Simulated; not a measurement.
# Mg4F11K4, PBE: a self-consistent calculation at fixed positions

Program: an electronic-structure code (development build), plane waves with its own PAW datasets. The cell is a crystal's, with a point defect. It was generated, and needn't be a real material.

## Input

Lengths are in Å, energies in eV and positions fractional. Keys for the starting density, mixing and convergence are left out.

```yaml
crystal:
  lattice:
    - [3.97255007, 3.97255007, 0.0]
    - [-3.97255007, 3.97255007, 0.0]
    - [0.0, 0.0, 7.94510015]
  atoms:
    - { symbol: Mg, position: [0.0, 0.0, 0.0] }
    - { symbol: Mg, position: [0.0, 0.0, 0.5] }
    - { symbol: Mg, position: [0.5, 0.5, 5.783e-05], spin: 0.5 }
    - { symbol: Mg, position: [0.5, 0.5, 0.49994217], spin: 0.5 }
    - { symbol: F, position: [0.25, 0.75, 0.0] }
    - { symbol: F, position: [0.25, 0.75, 0.5] }
    - { symbol: F, position: [0.75, 0.25, 0.0] }
    - { symbol: F, position: [0.75, 0.25, 0.5] }
    - { symbol: F, position: [0.25, 0.25, 0.0] }
    - { symbol: F, position: [0.25, 0.25, 0.5] }
    - { symbol: F, position: [0.75, 0.75, 0.0] }
    - { symbol: F, position: [0.75, 0.75, 0.5] }
    - { symbol: F, position: [0.0, 0.0, 0.25] }
    - { symbol: F, position: [0.0, 0.0, 0.75] }
    - { symbol: F, position: [0.5, 0.5, 0.25] }
    - { symbol: K, position: [0.5, 0.0, 0.25] }
    - { symbol: K, position: [0.5, 0.0, 0.75] }
    - { symbol: K, position: [0.0, 0.5, 0.25] }
    - { symbol: K, position: [0.0, 0.5, 0.75] }
kpoints:
  mp_grid: { grid: [3, 3, 3], shift: [0.0, 0.0, 0.0] }
magnetization:
  spin_polarized: true
scf:
  occupations: { method: gaussian, width: 0.0357 }
hamiltonian:
  pseudopotentials: { kind: paw }
  xc: pbe
basis:
  ecutwfc: 420
```

## Result

- Free energy: -22766.4048 eV per cell, -1198.2318 eV per atom (its zero depends on the PAW datasets)
- Energy extrapolated to zero smearing: -22766.4048 eV per cell
- Valence electrons: 153
- k-points at the start of the run: 6
- Spin: collinear
- Total spin moment of the cell: about -1.0 μB

Electrons near each atom are the smooth valence density's integral over a sphere (radii in Å: Mg 1.40, F 0.96, K 1.40). The spheres may overlap, only waves up to 11 Å⁻¹ are summed, and the values aren't ionic charges. The spin moments are the program's own, from other spheres that don't overlap.

| Atom | Electrons | Spin moment, μB |
|---|---|---|
| Mg 1 | 9.94 | 0.00 |
| Mg 2 | 9.94 | 0.00 |
| Mg 3 | 9.74 | -0.02 |
| Mg 4 | 9.74 | -0.02 |
| F 5 | 6.76 | -0.01 |
| F 6 | 6.76 | -0.01 |
| F 7 | 6.76 | -0.01 |
| F 8 | 6.76 | -0.01 |
| F 9 | 6.76 | -0.01 |
| F 10 | 6.76 | -0.01 |
| F 11 | 6.76 | -0.01 |
| F 12 | 6.76 | -0.01 |
| F 13 | 6.76 | 0.00 |
| F 14 | 6.76 | 0.00 |
| F 15 | 6.76 | 0.00 |
| K 16 | 7.87 | 0.00 |
| K 17 | 7.88 | -0.03 |
| K 18 | 7.87 | 0.00 |
| K 19 | 7.88 | -0.03 |

Long-wave Fourier components of the smooth valence density, as its integral over the cell times exp(-iG·r), in electrons:

| h k l | d, Å | Re | Im |
|---|---|---|---|
| 0 0 1 | 7.945 | 0.00 | -6.74 |
| 0 1 0 | 5.618 | 6.51 | 0.00 |
| 1 0 0 | 5.618 | 6.51 | 0.00 |
| 0 1 1 | 4.587 | 0.00 | 6.29 |
| 0 1 -1 | 4.587 | 0.00 | -6.29 |
| 1 0 1 | 4.587 | 0.00 | 6.29 |
| 1 0 -1 | 4.587 | 0.00 | -6.29 |
| 0 0 2 | 3.973 | 37.3 | 0.00 |
| 1 1 0 | 3.973 | 25.2 | 0.00 |
| 1 -1 0 | 3.973 | 25.2 | 0.00 |
| 1 1 1 | 3.553 | 0.00 | -5.86 |
| 1 1 -1 | 3.553 | 0.00 | 5.86 |
| 1 -1 1 | 3.553 | 0.00 | -5.86 |
| 1 -1 -1 | 3.553 | 0.00 | 5.86 |

This state isn't known to be the ground state.
